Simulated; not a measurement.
# K2PtS2, ωPBEh: a self-consistent calculation at fixed positions

Program: an electronic-structure code (development build), plane waves with its own PAW datasets. The cell is strained, with displaced atoms. It was generated, and needn't be a real material.

## Input

Lengths are in Å, energies in eV and positions fractional. Keys for the starting density, mixing and convergence are left out.

```yaml
crystal:
  lattice:
    - [0.014712, -0.075795, 3.48946]
    - [4.600331, -3.404567, 1.838669]
    - [4.67075, 3.517234, -1.80027]
  atoms:
    - { symbol: K, position: [0.48907, 0.658082, 0.694319] }
    - { symbol: K, position: [0.536217, 0.312649, 0.312945] }
    - { symbol: Pt, position: [0.032555, 0.999212, 0.982035] }
    - { symbol: S, position: [0.738626, 0.789796, 0.21138] }
    - { symbol: S, position: [0.279347, 0.248103, 0.775871] }
kpoints:
  mp_grid: { grid: [4, 2, 2], shift: [0, 0, 0] }
magnetization:
  spin_polarized: false
scf:
  occupations: { method: fermi_dirac }
hamiltonian:
  pseudopotentials: { kind: paw }
  xc: wpbeh
basis:
  ecutwfc: 420
```

## Result

The hybrid ran on the mesh above. Its free energy and density were then corrected to a 6×4×3 mesh, by adding the change that a PBE run showed between the two meshes.

- Free energy: -17404.1446 eV per cell, -3480.8289 eV per atom (its zero depends on the PAW datasets)
- Valence electrons: 48
- k-points at the start of the run: 12
- Spin: not polarised

Electrons near each atom are the smooth valence density's integral over a sphere (radii in Å: K 1.40, Pt 1.40, S 1.32). The spheres may overlap, only waves up to 11 Å⁻¹ are summed, and the values aren't ionic charges.

| Atom | Electrons |
|---|---|
| K 1 | 7.92 |
| K 2 | 7.88 |
| Pt 3 | 17.31 |
| S 4 | 5.60 |
| S 5 | 5.58 |

Long-wave Fourier components of the smooth valence density, as the integral over the cell of the density times exp(-iG·r), in electrons:

| h k l | d, Å | Re | Im |
|---|---|---|---|
| 0 0 1 | 5.570 | 11.9 | 1.94 |
| 0 1 0 | 5.439 | 9.77 | -0.69 |
| 0 1 1 | 4.634 | 14.1 | 0.41 |
| 0 1 -1 | 3.420 | 17.0 | 0.97 |
| 1 1 0 | 3.273 | 11.8 | -1.14 |
| 1 0 -1 | 3.254 | 7.35 | -3.22 |
| 1 1 -1 | 3.163 | -0.43 | -3.63 |
| 1 0 0 | 3.053 | 0.16 | -1.42 |
| 0 1 2 | 2.842 | 20.1 | 2.67 |
| 0 2 1 | 2.790 | 19.1 | 2.60 |
| 0 0 2 | 2.785 | -1.29 | 2.23 |
| 0 2 0 | 2.720 | 0.65 | 0.17 |
| 1 0 -2 | 2.616 | 14.8 | -4.05 |
| 1 2 0 | 2.609 | 12.6 | -1.27 |

This state isn't known to be the ground state.
